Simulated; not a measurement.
# RhMn3N, PBE with spin-orbit coupling: a self-consistent calculation at fixed positions

Program: an electronic-structure code (development build), plane waves with its own PAW datasets. The cell is strained, with displaced atoms. It was generated, and needn't be a real material.

## Input

Lengths are in Å, energies in eV and positions fractional. Keys for the starting density, mixing and convergence are left out.

```yaml
crystal:
  lattice:
    - [4.081549, 0.03356, 0.041934]
    - [0.03356, 4.035712, -0.008869]
    - [0.041934, -0.008869, 3.864196]
  atoms:
    - { symbol: Rh, position: [0.996237, 0.983055, 0.951971] }
    - { symbol: Mn, position: [0.033587, 0.526249, 0.495505] }
    - { symbol: Mn, position: [0.503908, 0.918938, 0.484048] }
    - { symbol: Mn, position: [0.491853, 0.531126, 0.016765] }
    - { symbol: "N", position: [0.531831, 0.489481, 0.504744] }
kpoints:
  mp_grid: { grid: [5, 5, 5], shift: [0.0, 0.0, 0.0] }
magnetization:
  noncollinear: true
  spin_orbit: true
scf:
  occupations: { method: fermi_dirac }
hamiltonian:
  pseudopotentials: { kind: paw_fr }
  xc: pbe
basis:
  ecutwfc: 420
```

## Result

- Free energy: -18484.7435 eV per cell, -3696.9487 eV per atom (its zero depends on the PAW datasets)
- Energy extrapolated to zero smearing: -18484.6226 eV per cell
- Valence electrons: 67
- k-points at the start of the run: 63
- Spin: spinor wavefunctions, with every site's spin moment under 0.01 μB

Electrons near each atom are the smooth valence density's integral over a sphere (radii in Å: Rh 1.40, Mn 1.40, N 1.02). The spheres may overlap, only waves up to 11 Å⁻¹ are summed, and the values aren't ionic charges.

| Atom | Electrons |
|---|---|
| Rh 1 | 16.09 |
| Mn 2 | 14.73 |
| Mn 3 | 15.15 |
| Mn 4 | 14.97 |
| N 5 | 5.14 |

Long-wave Fourier components of the smooth valence density, as its integral over the cell times exp(-iG·r), in electrons:

| h k l | d, Å | Re | Im |
|---|---|---|---|
| 1 0 0 | 4.080 | -3.14 | -1.79 |
| 0 1 0 | 4.035 | -4.16 | 11.4 |
| 0 0 1 | 3.864 | -3.52 | 1.12 |
| 1 1 0 | 2.893 | 5.09 | -1.58 |
| 1 -1 0 | 2.846 | 4.28 | 6.40 |
| 1 0 1 | 2.836 | 2.79 | 5.67 |
| 0 1 -1 | 2.797 | 3.67 | -6.66 |
| 0 1 1 | 2.784 | 4.53 | -0.01 |
| 1 0 -1 | 2.776 | 3.05 | -3.72 |
| 1 1 1 | 2.329 | 28.4 | 3.56 |
| 1 -1 1 | 2.311 | 30.2 | -0.08 |
| 1 1 -1 | 2.303 | 29.6 | -1.54 |
| 1 -1 -1 | 2.272 | 27.9 | -5.12 |
| 2 0 0 | 2.040 | 30.9 | -3.26 |

This state isn't known to be the ground state.
